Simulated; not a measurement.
# MoCl2, HSE06: a self-consistent calculation at fixed positions

Program: an electronic-structure code (development build), plane waves with its own PAW datasets. The cell is a known structure type with other elements put in, at an estimated volume. It was generated, and needn't be a real material.

## Input

Lengths are in Å, energies in eV and positions fractional. Keys for the starting density, mixing and convergence are left out.

```yaml
crystal:
  lattice:
    - [3.58748259, 0.0, 0.0]
    - [-1.7937418, 3.10685459, 0.0]
    - [0.0, 0.0, 5.91869233]
  atoms:
    - { symbol: Mo, position: [0.0, 0.0, 0.0], spin: 2.0 }
    - { symbol: Cl, position: [0.33333, 0.66667, 0.25] }
    - { symbol: Cl, position: [0.66667, 0.33333, 0.75] }
kpoints:
  mp_grid: { grid: [4, 4, 2], shift: [0, 0, 0] }
magnetization:
  spin_polarized: true
scf:
  occupations: { method: fermi_dirac, width: 0.1089 }
hamiltonian:
  pseudopotentials: { kind: paw }
  xc: hse06
basis:
  ecutwfc: 420
```

## Result

The hybrid ran on the mesh above. Its free energy and density were then corrected to a 6×6×3 mesh, by adding the change that a PBE run showed between the two meshes.

- Free energy: -7119.6806 eV per cell, -2373.2269 eV per atom (its zero depends on the PAW datasets)
- Valence electrons: 28
- Spin: collinear
- Total spin moment of the cell: about 1.9 μB

Electrons near each atom are the smooth valence density's integral over a sphere (radii in Å: Mo 1.40, Cl 1.28). The spheres may overlap, only waves up to 11 Å⁻¹ are summed, and the values aren't ionic charges. The spin moments are the program's own, from other spheres that don't overlap.

| Atom | Electrons | Spin moment, μB |
|---|---|---|
| Mo 1 | 12.42 | 1.53 |
| Cl 2 | 6.30 | 0.02 |
| Cl 3 | 6.30 | 0.02 |

Long-wave Fourier components of the smooth valence density, as its integral over the cell times exp(-iG·r), in electrons:

| h k l | d, Å | Re | Im |
|---|---|---|---|
| 0 0 1 | 5.919 | 11.7 | 0.00 |
| 0 1 0 | 3.107 | 4.32 | 0.00 |
| 1 0 0 | 3.107 | 4.32 | 0.00 |
| 1 -1 0 | 3.107 | 4.25 | 0.00 |
| 0 0 2 | 2.959 | 0.84 | 0.00 |
| 0 1 1 | 2.751 | 12.2 | 0.00 |
| 0 1 -1 | 2.751 | 1.77 | 0.00 |
| 1 0 1 | 2.751 | 1.77 | 0.00 |
| 1 0 -1 | 2.751 | 12.2 | 0.00 |
| 1 -1 1 | 2.751 | 12.2 | 0.00 |
| 1 -1 -1 | 2.751 | 1.66 | 0.00 |
| 0 1 2 | 2.143 | 6.69 | 0.00 |
| 0 1 -2 | 2.143 | 6.78 | 0.00 |
| 1 0 2 | 2.143 | 6.78 | 0.00 |

This state isn't known to be the ground state.
